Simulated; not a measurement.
# Y2C4ZnSe, a composed functional: a self-consistent calculation at fixed positions

Program: an electronic-structure code (development build), plane waves with its own PAW datasets. The cell is a stack of two films. It was generated, and needn't be a real material.

## Input

Lengths are in Å, energies in eV and positions fractional. Keys for the starting density, mixing and convergence are left out.

```yaml
crystal:
  lattice:
    - [3.942129, -0.001563, -0.00039]
    - [1.969626, 3.620464, -0.003585]
    - [-0.001003, -0.00947, 10.112889]
  atoms:
    - { symbol: "Y", position: [0.51713, 0.857796, 0.248328] }
    - { symbol: "Y", position: [0.226029, 0.379837, 0.561794] }
    - { symbol: C, position: [0.081186, 0.747584, 0.060667] }
    - { symbol: C, position: [0.783096, 0.291352, 0.372009] }
    - { symbol: C, position: [0.220168, 0.442272, 0.129298] }
    - { symbol: C, position: [0.95743, 0.944924, 0.440527] }
    - { symbol: Zn, position: [0.944049, 0.591568, 0.788295] }
    - { symbol: Se, position: [0.265185, 0.916583, 0.871596] }
kpoints:
  mp_grid: { grid: [5, 5, 2], shift: [0.0, 0.5, 0.5] }
magnetization:
  spin_polarized: false
scf:
  occupations: { method: fermi_dirac, width: 0.0277 }
  lower_state_search: "off"
hamiltonian:
  pseudopotentials: { kind: paw }
  xc:
    exchange: { pbe: { weight: 1.0, kappa: 0.862, mu: 0.1218 } }
    correlation: pbe
basis:
  ecutwfc: 420
```

## Result

- Free energy: -17246.6088 eV per cell, -2155.8261 eV per atom (its zero depends on the PAW datasets)
- Energy extrapolated to zero smearing: -17246.6036 eV per cell
- Valence electrons: 66
- k-points at the start of the run: 25
- Spin: not polarised

Electrons near each atom are the smooth valence density's integral over a sphere (radii in Å: Y 1.40, C 1.06, Zn 1.40, Se 1.40). The spheres may overlap, only waves up to 11 Å⁻¹ are summed, and the values aren't ionic charges.

| Atom | Electrons |
|---|---|
| Y 1 | 8.82 |
| Y 2 | 8.88 |
| C 3 | 4.04 |
| C 4 | 3.88 |
| C 5 | 4.07 |
| C 6 | 3.89 |
| Zn 7 | 11.43 |
| Se 8 | 14.97 |

Long-wave Fourier components of the smooth valence density, as its integral over the cell times exp(-iG·r), in electrons:

| h k l | d, Å | Re | Im |
|---|---|---|---|
| 0 0 1 | 10.113 | 4.12 | 7.64 |
| 0 0 2 | 5.056 | -7.57 | 12.6 |
| 0 1 0 | 3.621 | 1.20 | 11.7 |
| 1 0 0 | 3.464 | 8.26 | -14.5 |
| 1 1 0 | 3.461 | -8.59 | -4.27 |
| 0 1 -1 | 3.411 | 9.89 | 15.4 |
| 0 1 1 | 3.407 | 1.72 | 7.61 |
| 0 0 3 | 3.371 | -17.3 | 4.00 |
| 1 0 1 | 3.277 | 7.78 | 3.85 |
| 1 0 -1 | 3.276 | -7.78 | -18.0 |
| 1 1 -1 | 3.276 | -0.23 | -2.62 |
| 1 1 1 | 3.274 | 4.46 | -11.5 |
| 0 1 -2 | 2.947 | 9.15 | -19.7 |
| 0 1 2 | 2.942 | -5.73 | 3.10 |

This state isn't known to be the ground state.
